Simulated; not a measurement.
# Pt4Bi4, PBE: a self-consistent calculation at fixed positions

Program: an electronic-structure code (development build), plane waves with its own PAW datasets. The cell is a crystal's, with a point defect. It was generated, and needn't be a real material.

## Input

Lengths are in Å, energies in eV and positions fractional. Keys for the starting density, mixing and convergence are left out.

```yaml
crystal:
  lattice:
    - [4.338597, -0.090312, -5.710253]
    - [-2.271628, 3.675008, -0.018956]
    - [4.417708, -0.100334, 5.772433]
  atoms:
    - { symbol: Pt, position: [0.043992, 0.037231, 0.007788] }
    - { symbol: Pt, position: [0.500987, 0.021891, 0.504947] }
    - { symbol: Pt, position: [0.239305, 0.981746, 0.805624] }
    - { symbol: Bi, position: [0.758155, 0.034645, 0.244207] }
    - { symbol: Bi, position: [0.064705, 0.652955, 0.289866] }
    - { symbol: Bi, position: [0.490651, 0.610766, 0.790311] }
    - { symbol: Pt, position: [0.443718, 0.326223, 0.214695] }
    - { symbol: Bi, position: [0.967175, 0.36525, 0.724731] }
kpoints:
  mp_grid: { grid: [3, 5, 3], shift: [0.0, 0.0, 0.5] }
magnetization:
  spin_polarized: false
scf:
  occupations: { method: cold, width: 0.0857 }
  lower_state_search: "off"
hamiltonian:
  pseudopotentials: { kind: paw }
  xc: pbe
basis:
  ecutwfc: 420
```

## Result

- Free energy: -99674.9693 eV per cell, -12459.3712 eV per atom (its zero depends on the PAW datasets)
- Energy extrapolated to zero smearing: -99674.9690 eV per cell
- Valence electrons: 132
- k-points at the start of the run: 23
- Spin: not polarised

Electrons near each atom are the smooth valence density's integral over a sphere (radii in Å: Pt 1.40, Bi 1.40). The spheres may overlap, only waves up to 11 Å⁻¹ are summed, and the values aren't ionic charges.

| Atom | Electrons |
|---|---|
| Pt 1 | 17.41 |
| Pt 2 | 16.96 |
| Pt 3 | 17.44 |
| Bi 4 | 13.00 |
| Bi 5 | 12.98 |
| Bi 6 | 12.88 |
| Pt 7 | 17.00 |
| Bi 8 | 13.02 |

Long-wave Fourier components of the smooth valence density, as its integral over the cell times exp(-iG·r), in electrons:

| h k l | d, Å | Re | Im |
|---|---|---|---|
| 0 0 1 | 6.220 | 7.40 | -1.05 |
| 1 0 0 | 6.158 | -2.55 | -16.1 |
| 1 0 -1 | 5.741 | 5.11 | -12.3 |
| 0 1 -1 | 4.048 | 10.0 | -2.63 |
| 1 -1 0 | 4.026 | -1.65 | -7.17 |
| 1 -1 1 | 3.821 | 29.0 | -5.05 |
| 1 0 1 | 3.674 | 28.5 | -5.49 |
| 0 1 0 | 3.625 | 21.9 | -9.73 |
| 1 0 -2 | 3.410 | -7.86 | 0.85 |
| 2 0 -1 | 3.379 | -3.79 | -2.84 |
| 0 1 -2 | 3.200 | 39.1 | -2.50 |
| 2 -1 0 | 3.162 | -29.5 | -2.72 |
| 0 0 2 | 3.110 | -26.6 | 5.29 |
| 2 0 0 | 3.079 | 31.0 | -1.07 |

This state isn't known to be the ground state.
